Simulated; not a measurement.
# Cs2PtCl6, PBE: a self-consistent calculation at fixed positions

Program: an electronic-structure code (development build), plane waves with its own PAW datasets. The cell is strained, with displaced atoms. It was generated, and needn't be a real material.

## Input

Lengths are in Å, energies in eV and positions fractional. Keys for the starting density, mixing and convergence are left out.

```yaml
crystal:
  lattice:
    - [0.000179, 5.115096, 5.123708]
    - [5.097612, 0.007635, 5.116252]
    - [5.09288, 5.102907, 0.012367]
  atoms:
    - { symbol: Cs, position: [0.292454, 0.23877, 0.249493] }
    - { symbol: Cs, position: [0.760776, 0.726461, 0.767564] }
    - { symbol: Pt, position: [0.99738, 0.029452, 0.006931] }
    - { symbol: Cl, position: [0.742166, 0.259287, 0.260471] }
    - { symbol: Cl, position: [0.223256, 0.785845, 0.219312] }
    - { symbol: Cl, position: [0.190586, 0.789274, 0.762728] }
    - { symbol: Cl, position: [0.780469, 0.215245, 0.755838] }
    - { symbol: Cl, position: [0.216213, 0.25838, 0.765879] }
    - { symbol: Cl, position: [0.768666, 0.731129, 0.234989] }
kpoints:
  mp_grid: { grid: [3, 3, 3], shift: [0.5, 0.0, 0.5] }
magnetization:
  spin_polarized: false
scf:
  occupations: { method: fermi_dirac, width: 0.0143 }
  lower_state_search: "off"
hamiltonian:
  pseudopotentials: { kind: paw }
  xc: pbe
basis:
  ecutwfc: 420
```

## Result

- Free energy: -30351.7625 eV per cell, -3372.4181 eV per atom (its zero depends on the PAW datasets)
- Energy extrapolated to zero smearing: -30351.7625 eV per cell
- Valence electrons: 78
- k-points at the start of the run: 14
- Spin: not polarised

Electrons near each atom are the smooth valence density's integral over a sphere (radii in Å: Cs 1.40, Pt 1.40, Cl 1.28). The spheres may overlap, only waves up to 11 Å⁻¹ are summed, and the values aren't ionic charges.

| Atom | Electrons |
|---|---|
| Cs 1 | 6.69 |
| Cs 2 | 6.70 |
| Pt 3 | 16.91 |
| Cl 4 | 6.15 |
| Cl 5 | 6.28 |
| Cl 6 | 6.14 |
| Cl 7 | 6.19 |
| Cl 8 | 6.23 |
| Cl 9 | 6.11 |

Long-wave Fourier components of the smooth valence density, as the integral over the cell of the density times exp(-iG·r), in electrons:

| h k l | d, Å | Re | Im |
|---|---|---|---|
| 1 1 1 | 5.902 | 16.1 | -3.18 |
| 1 0 0 | 5.902 | 20.1 | 1.04 |
| 0 1 0 | 5.890 | 17.3 | -3.04 |
| 0 0 1 | 5.883 | 18.7 | -0.64 |
| 1 1 0 | 5.114 | 13.8 | -2.24 |
| 1 0 1 | 5.105 | 14.4 | 3.47 |
| 0 1 1 | 5.095 | 13.6 | -0.38 |
| 2 1 1 | 3.620 | 11.1 | -4.54 |
| 1 2 1 | 3.611 | 10.8 | -3.87 |
| 1 -1 0 | 3.608 | 12.4 | -2.59 |
| 1 0 -1 | 3.608 | 12.3 | -3.79 |
| 0 1 -1 | 3.606 | 11.9 | -0.75 |
| 1 1 2 | 3.605 | 11.3 | -4.30 |
| 2 2 1 | 3.086 | 7.70 | -3.95 |

This state isn't known to be the ground state.
